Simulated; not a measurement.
# Cd8Sb8Ca4, PBE: a self-consistent calculation at fixed positions

Program: an electronic-structure code (development build), plane waves with its own PAW datasets. The cell is strained, with displaced atoms. It was generated, and needn't be a real material.

## Input

Lengths are in Å, energies in eV and positions fractional. Keys for the starting density, mixing and convergence are left out.

```yaml
crystal:
  lattice:
    - [6.964254, 3.989558, -0.056211]
    - [-4.705543, 8.087729, -0.013035]
    - [2.265138, 3.980972, 7.538299]
  atoms:
    - { symbol: Cd, position: [0.354246, 0.855, 0.627216] }
    - { symbol: Cd, position: [0.374726, 0.352824, 0.62689] }
    - { symbol: Cd, position: [0.880038, 0.076471, 0.589768] }
    - { symbol: Cd, position: [0.815284, 0.613892, 0.607219] }
    - { symbol: Cd, position: [0.125692, 0.381175, 0.377666] }
    - { symbol: Cd, position: [0.134752, 0.907745, 0.361361] }
    - { symbol: Cd, position: [0.654512, 0.674982, 0.360224] }
    - { symbol: Cd, position: [0.589663, 0.141284, 0.39965] }
    - { symbol: Sb, position: [0.071228, 0.206752, 0.226616] }
    - { symbol: Sb, position: [0.010232, 0.701446, 0.244899] }
    - { symbol: Sb, position: [0.542948, 0.956462, 0.235075] }
    - { symbol: Sb, position: [0.580705, 0.428743, 0.226897] }
    - { symbol: Sb, position: [0.407156, 0.542854, 0.782491] }
    - { symbol: Sb, position: [0.465822, 0.057938, 0.752194] }
    - { symbol: Sb, position: [0.982421, 0.315193, 0.744582] }
    - { symbol: Sb, position: [0.983848, 0.798882, 0.774821] }
    - { symbol: Ca, position: [0.967305, 0.017084, 0.005061] }
    - { symbol: Ca, position: [0.014036, 0.516724, 0.969043] }
    - { symbol: Ca, position: [0.502977, 0.769872, 0.961189] }
    - { symbol: Ca, position: [0.531466, 0.25077, 0.998344] }
kpoints:
  mp_grid: { grid: [3, 2, 3], shift: [0.5, 0.5, 0.5] }
magnetization:
  spin_polarized: false
scf:
  occupations: { method: fermi_dirac }
  lower_state_search: "off"
hamiltonian:
  pseudopotentials: { kind: paw }
  xc: pbe
basis:
  ecutwfc: 420
```

## Result

- Free energy: -125184.9597 eV per cell, -6259.2480 eV per atom (its zero depends on the PAW datasets)
- Energy extrapolated to zero smearing: -125184.9538 eV per cell
- Valence electrons: 320
- k-points at the start of the run: 9
- Spin: not polarised

Electrons near each atom are the smooth valence density's integral over a sphere (radii in Å: Cd 1.40, Sb 1.40, Ca 1.40). The spheres may overlap, only waves up to 11 Å⁻¹ are summed, and the values aren't ionic charges.

| Atom | Electrons |
|---|---|
| Cd 1 | 18.83 |
| Cd 2 | 18.80 |
| Cd 3 | 18.71 |
| Cd 4 | 18.69 |
| Cd 5 | 18.79 |
| Cd 6 | 18.73 |
| Cd 7 | 18.80 |
| Cd 8 | 18.86 |
| Sb 9 | 13.28 |
| Sb 10 | 13.28 |
| Sb 11 | 13.29 |
| Sb 12 | 13.19 |
| Sb 13 | 13.29 |
| Sb 14 | 13.28 |
| Sb 15 | 13.22 |
| Sb 16 | 13.25 |
| Ca 17 | 8.42 |
| Ca 18 | 8.54 |
| Ca 19 | 8.36 |
| Ca 20 | 8.42 |

Long-wave Fourier components of the smooth valence density, as its integral over the cell times exp(-iG·r), in electrons:

| h k l | d, Å | Re | Im |
|---|---|---|---|
| 0 1 0 | 8.947 | 7.70 | -0.12 |
| 0 0 1 | 7.569 | -63.2 | -0.73 |
| 1 0 0 | 7.132 | -0.95 | -1.10 |
| 1 0 1 | 7.050 | 11.6 | -7.83 |
| 0 1 1 | 6.852 | -11.0 | -3.99 |
| 1 -1 0 | 6.001 | 7.61 | -7.61 |
| 1 1 1 | 5.939 | 1.44 | 12.9 |
| 1 1 0 | 5.231 | -14.1 | 3.03 |
| 1 -1 1 | 5.208 | -15.5 | -0.39 |
| 0 1 -1 | 5.090 | -4.60 | 7.57 |
| 0 2 0 | 4.473 | -3.10 | 6.77 |
| 0 2 1 | 4.466 | -0.27 | 7.54 |
| 1 -1 -1 | 4.321 | 1.94 | 8.32 |
| 1 0 -1 | 4.299 | -9.08 | 3.32 |

This state isn't known to be the ground state.
